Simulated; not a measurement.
# CaTb2, a composed functional: a self-consistent calculation at fixed positions

Program: an electronic-structure code (development build), plane waves with its own PAW datasets. The cell is a known structure type with other elements put in, at an estimated volume. It was generated, and needn't be a real material.

## Input

Lengths are in Å, energies in eV and positions fractional. Keys for the starting density, mixing and convergence are left out.

```yaml
crystal:
  lattice:
    - [0.0, 3.26532261, 3.26532261]
    - [3.26532261, 0.0, 3.26532261]
    - [3.26532261, 3.26532261, 0.0]
  atoms:
    - { symbol: Ca, position: [0.0, 0.0, 0.0] }
    - { symbol: Tb, position: [0.25, 0.25, 0.25] }
    - { symbol: Tb, position: [0.75, 0.75, 0.75] }
kpoints:
  mp_grid: { grid: [5, 5, 5], shift: [0.0, 0.0, 0.0] }
magnetization:
  spin_polarized: false
scf:
  occupations: { method: fermi_dirac }
  lower_state_search: "off"
hamiltonian:
  pseudopotentials: { kind: paw }
  xc: { exchange: rpbe, correlation: lyp }
basis:
  ecutwfc: 420
```

## Result

- Free energy: -21700.0154 eV per cell, -7233.3385 eV per atom (its zero depends on the PAW datasets)
- Energy extrapolated to zero smearing: -21699.3984 eV per cell
- Valence electrons: 48
- k-points at the start of the run: 10
- Spin: not polarised

Electrons near each atom are the smooth valence density's integral over a sphere (radii in Å: Ca 1.40, Tb 1.40). The spheres may overlap, only waves up to 11 Å⁻¹ are summed, and the values aren't ionic charges.

| Atom | Electrons |
|---|---|
| Ca 1 | 9.19 |
| Tb 2 | 17.25 |
| Tb 3 | 17.25 |

Long-wave Fourier components of the smooth valence density, as its integral over the cell times exp(-iG·r), in electrons:

| h k l | d, Å | Re | Im |
|---|---|---|---|
| 0 0 1 | 3.771 | 6.66 | 0.00 |
| 0 1 0 | 3.771 | 6.66 | 0.00 |
| 1 0 0 | 3.771 | 6.66 | 0.00 |
| 1 1 1 | 3.771 | 6.66 | 0.00 |
| 0 1 1 | 3.265 | -18.7 | 0.00 |
| 1 0 1 | 3.265 | -18.7 | 0.00 |
| 1 1 0 | 3.265 | -18.7 | 0.00 |
| 0 1 -1 | 2.309 | 22.8 | 0.00 |
| 1 0 -1 | 2.309 | 22.8 | 0.00 |
| 1 1 2 | 2.309 | 22.8 | 0.00 |
| 1 2 1 | 2.309 | 22.8 | 0.00 |
| 1 -1 0 | 2.309 | 22.8 | 0.00 |
| 2 1 1 | 2.309 | 22.8 | 0.00 |
| 1 1 -1 | 1.969 | 3.48 | 0.00 |

A later search on this cell and these settings reached a state 3.8 meV per atom lower, so the state above isn't the ground state.
